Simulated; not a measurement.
# BH3, a composed functional: a self-consistent calculation at fixed positions

Program: an electronic-structure code (development build), plane waves with its own PAW datasets. The system is an isolated atom, molecule or cluster in a periodic box.

## Input

Lengths are in Å, energies in eV and positions fractional. Keys for the starting density, mixing and convergence are left out.

```yaml
crystal:
  lattice:
    - [12.256108, 0.0, 0.0]
    - [0.0, 13.158812, 0.0]
    - [0.0, 0.0, 13.048858]
  atoms:
    - { symbol: B, position: [0.491279507, 0.486379365, 0.495549742] }
    - { symbol: H, position: [0.461886543, 0.430200774, 0.43382579] }
    - { symbol: H, position: [0.476430247, 0.569799226, 0.489979966] }
    - { symbol: H, position: [0.538113457, 0.452387604, 0.56617421] }
kpoints:
  mp_grid: { grid: [1, 1, 1], shift: [0.0, 0.0, 0.0] }
magnetization:
  spin_polarized: false
scf:
  occupations: { method: fermi_dirac }
  lower_state_search: "off"
hamiltonian:
  pseudopotentials: { kind: paw }
  xc: { exchange: { rpbe: 0.3, pbe: 0.7 }, correlation: pbe }
basis:
  ecutwfc: 420
```

## Result

- Free energy: -202.9316 eV per cell, -50.7329 eV per atom (its zero depends on the PAW datasets)
- Energy extrapolated to zero smearing: -202.9316 eV per cell
- Valence electrons: 6
- k-points at the start of the run: 1
- Spin: not polarised

Electrons near each atom are the smooth valence density's integral over a sphere (radii in Å: B 1.15, H 0.66). The spheres may overlap, only waves up to 11 Å⁻¹ are summed, and the values aren't ionic charges.

| Atom | Electrons |
|---|---|
| B 1 | 3.29 |
| H 2 | 0.83 |
| H 3 | 0.86 |
| H 4 | 0.81 |

Long-wave Fourier components of the smooth valence density, as its integral over the cell times exp(-iG·r), in electrons:

| h k l | d, Å | Re | Im |
|---|---|---|---|
| 0 1 0 | 13.159 | -5.55 | -0.54 |
| 0 0 1 | 13.049 | -5.63 | -0.14 |
| 1 0 0 | 12.256 | -5.73 | -0.30 |
| 0 1 1 | 9.266 | 5.17 | 0.57 |
| 0 1 -1 | 9.266 | 5.25 | 0.35 |
| 1 1 0 | 8.969 | 5.33 | 0.77 |
| 1 -1 0 | 8.969 | 5.28 | -0.24 |
| 1 0 1 | 8.934 | 5.14 | 0.42 |
| 1 0 -1 | 8.934 | 5.62 | 0.16 |
| 1 1 1 | 7.391 | -4.76 | -0.73 |
| 1 1 -1 | 7.391 | -5.26 | -0.65 |
| 1 -1 1 | 7.391 | -4.77 | 0.01 |
| 1 -1 -1 | 7.391 | -5.14 | 0.34 |
| 0 2 0 | 6.579 | 4.37 | 0.94 |

This state isn't known to be the ground state.
